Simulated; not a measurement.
# Cl6Sc2Cs2, PBE with spin-orbit coupling: a self-consistent calculation at fixed positions

Program: an electronic-structure code (development build), plane waves with its own PAW datasets. The cell is strained, with displaced atoms. It was generated, and needn't be a real material.

## Input

Lengths are in Å, energies in eV and positions fractional. Keys for the starting density, mixing and convergence are left out.

```yaml
crystal:
  lattice:
    - [7.172976, -0.003283, 0.000986]
    - [-3.589331, 6.221857, 0.003789]
    - [0.000811, 0.004066, 5.913017]
  atoms:
    - { symbol: Cl, position: [0.173334, 0.866181, 0.265978] }
    - { symbol: Cl, position: [0.33071, 0.150704, 0.753244] }
    - { symbol: Cl, position: [0.193344, 0.325728, 0.210269] }
    - { symbol: Cl, position: [0.819609, 0.135867, 0.748309] }
    - { symbol: Cl, position: [0.692224, 0.858259, 0.264971] }
    - { symbol: Cl, position: [0.800653, 0.646097, 0.738582] }
    - { symbol: Sc, position: [0.029249, 0.000354, 0.991691] }
    - { symbol: Sc, position: [0.052848, 0.030188, 0.489584] }
    - { symbol: Cs, position: [0.309588, 0.635422, 0.8018] }
    - { symbol: Cs, position: [0.680839, 0.310999, 0.226024] }
kpoints:
  mp_grid: { grid: [3, 3, 3], shift: [0.0, 0.5, 0.5] }
magnetization:
  noncollinear: true
  spin_orbit: true
scf:
  occupations: { method: gaussian, width: 0.0267 }
hamiltonian:
  pseudopotentials: { kind: paw_fr }
  xc: pbe
basis:
  ecutwfc: 420
```

## Result

- Free energy: -22116.8039 eV per cell, -2211.6804 eV per atom (its zero depends on the PAW datasets)
- Energy extrapolated to zero smearing: -22116.8010 eV per cell
- Valence electrons: 82
- k-points at the start of the run: 14
- Spin: spinor wavefunctions, with every site's spin moment under 0.01 μB

Electrons near each atom are the smooth valence density's integral over a sphere (radii in Å: Cl 1.28, Sc 1.40, Cs 1.40). The spheres may overlap, only waves up to 11 Å⁻¹ are summed, and the values aren't ionic charges.

| Atom | Electrons |
|---|---|
| Cl 1 | 6.42 |
| Cl 2 | 6.38 |
| Cl 3 | 6.34 |
| Cl 4 | 6.26 |
| Cl 5 | 6.26 |
| Cl 6 | 6.23 |
| Sc 7 | 9.95 |
| Sc 8 | 10.03 |
| Cs 9 | 6.70 |
| Cs 10 | 6.70 |

Long-wave Fourier components of the smooth valence density, as its integral over the cell times exp(-iG·r), in electrons:

| h k l | d, Å | Re | Im |
|---|---|---|---|
| 0 1 0 | 6.220 | 20.5 | -3.76 |
| 1 -1 0 | 6.216 | 19.4 | -2.81 |
| 1 0 0 | 6.212 | 17.0 | -4.19 |
| 0 0 1 | 5.913 | 3.02 | -0.12 |
| 0 1 1 | 4.289 | -3.27 | -2.72 |
| 1 -1 -1 | 4.285 | -0.16 | 1.79 |
| 1 0 1 | 4.285 | -0.82 | -1.98 |
| 1 -1 1 | 4.283 | -1.13 | 1.68 |
| 0 1 -1 | 4.283 | -1.07 | 2.30 |
| 1 0 -1 | 4.281 | 0.07 | -0.67 |
| 1 -2 0 | 3.591 | 14.1 | -2.45 |
| 1 1 0 | 3.589 | 12.9 | -3.47 |
| 2 -1 0 | 3.587 | 12.1 | -6.75 |
| 0 2 0 | 3.110 | 4.12 | -3.98 |

A later search on this cell and these settings reached a state 2.4 meV per atom lower, so the state above isn't the ground state.
